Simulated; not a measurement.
# O4Ca2Ni2Cl2, PBE: a self-consistent calculation at fixed positions

Program: an electronic-structure code (development build), plane waves with its own PAW datasets. The cell is a known structure type with other elements put in, at an estimated volume. It was generated, and needn't be a real material.

## Input

Lengths are in Å, energies in eV and positions fractional. Keys for the starting density, mixing and convergence are left out.

```yaml
crystal:
  lattice:
    - [0.0, 3.838646, 0.0]
    - [5.013403, -1.919323, 0.0]
    - [2.043878, 0.0, -8.493775]
  atoms:
    - { symbol: O, position: [0.6815, 0.363, 0.9461] }
    - { symbol: O, position: [0.3185, 0.637, 0.0539] }
    - { symbol: Ca, position: [0.6079, 0.2158, 0.7065] }
    - { symbol: Ca, position: [0.3921, 0.7842, 0.2935] }
    - { symbol: Ni, position: [0.1372, 0.2744, 0.9999] }
    - { symbol: Ni, position: [0.8628, 0.7256, 0.0001] }
    - { symbol: Cl, position: [0.3354, 0.6708, 0.6245] }
    - { symbol: Cl, position: [0.6646, 0.3292, 0.3755] }
    - { symbol: O, position: [0.0253, 0.0506, 0.8367] }
    - { symbol: O, position: [0.9747, 0.9494, 0.1633] }
kpoints:
  mp_grid: { grid: [5, 4, 2], shift: [0.0, 0.0, 0.0] }
magnetization:
  spin_polarized: false
scf:
  occupations: { method: fermi_dirac, width: 0.0102 }
  lower_state_search: "off"
hamiltonian:
  pseudopotentials: { kind: paw }
  xc: pbe
basis:
  ecutwfc: 420
```

## Result

- Free energy: -19748.1171 eV per cell, -1974.8117 eV per atom (its zero depends on the PAW datasets)
- Energy extrapolated to zero smearing: -19748.1162 eV per cell
- Valence electrons: 94
- k-points at the start of the run: 22
- Spin: not polarised

Electrons near each atom are the smooth valence density's integral over a sphere (radii in Å: O 0.95, Ca 1.40, Ni 1.38, Cl 1.28). The spheres may overlap, only waves up to 11 Å⁻¹ are summed, and the values aren't ionic charges.

| Atom | Electrons |
|---|---|
| O 1 | 5.58 |
| O 2 | 5.58 |
| Ca 3 | 8.52 |
| Ca 4 | 8.52 |
| Ni 5 | 17.96 |
| Ni 6 | 17.96 |
| Cl 7 | 6.25 |
| Cl 8 | 6.25 |
| O 9 | 5.63 |
| O 10 | 5.63 |

Long-wave Fourier components of the smooth valence density, as its integral over the cell times exp(-iG·r), in electrons:

| h k l | d, Å | Re | Im |
|---|---|---|---|
| 0 0 1 | 8.494 | 37.3 | 0.00 |
| 0 1 0 | 4.874 | -3.53 | 0.00 |
| 0 1 1 | 4.732 | 9.77 | 0.00 |
| 0 0 2 | 4.247 | 21.6 | 0.00 |
| 0 1 -1 | 3.856 | -15.3 | 0.00 |
| 0 1 2 | 3.653 | -7.40 | 0.00 |
| 1 0 0 | 3.572 | 9.98 | 0.00 |
| 1 -1 0 | 3.572 | 9.98 | 0.00 |
| 1 0 1 | 3.398 | 21.1 | 0.00 |
| 1 -1 -1 | 3.398 | 21.1 | 0.00 |
| 1 0 -1 | 3.196 | 28.5 | 0.00 |
| 1 -1 1 | 3.196 | 28.5 | 0.00 |
| 0 1 -2 | 2.885 | -21.4 | 0.00 |
| 1 0 2 | 2.857 | 11.6 | 0.00 |

This state isn't known to be the ground state.
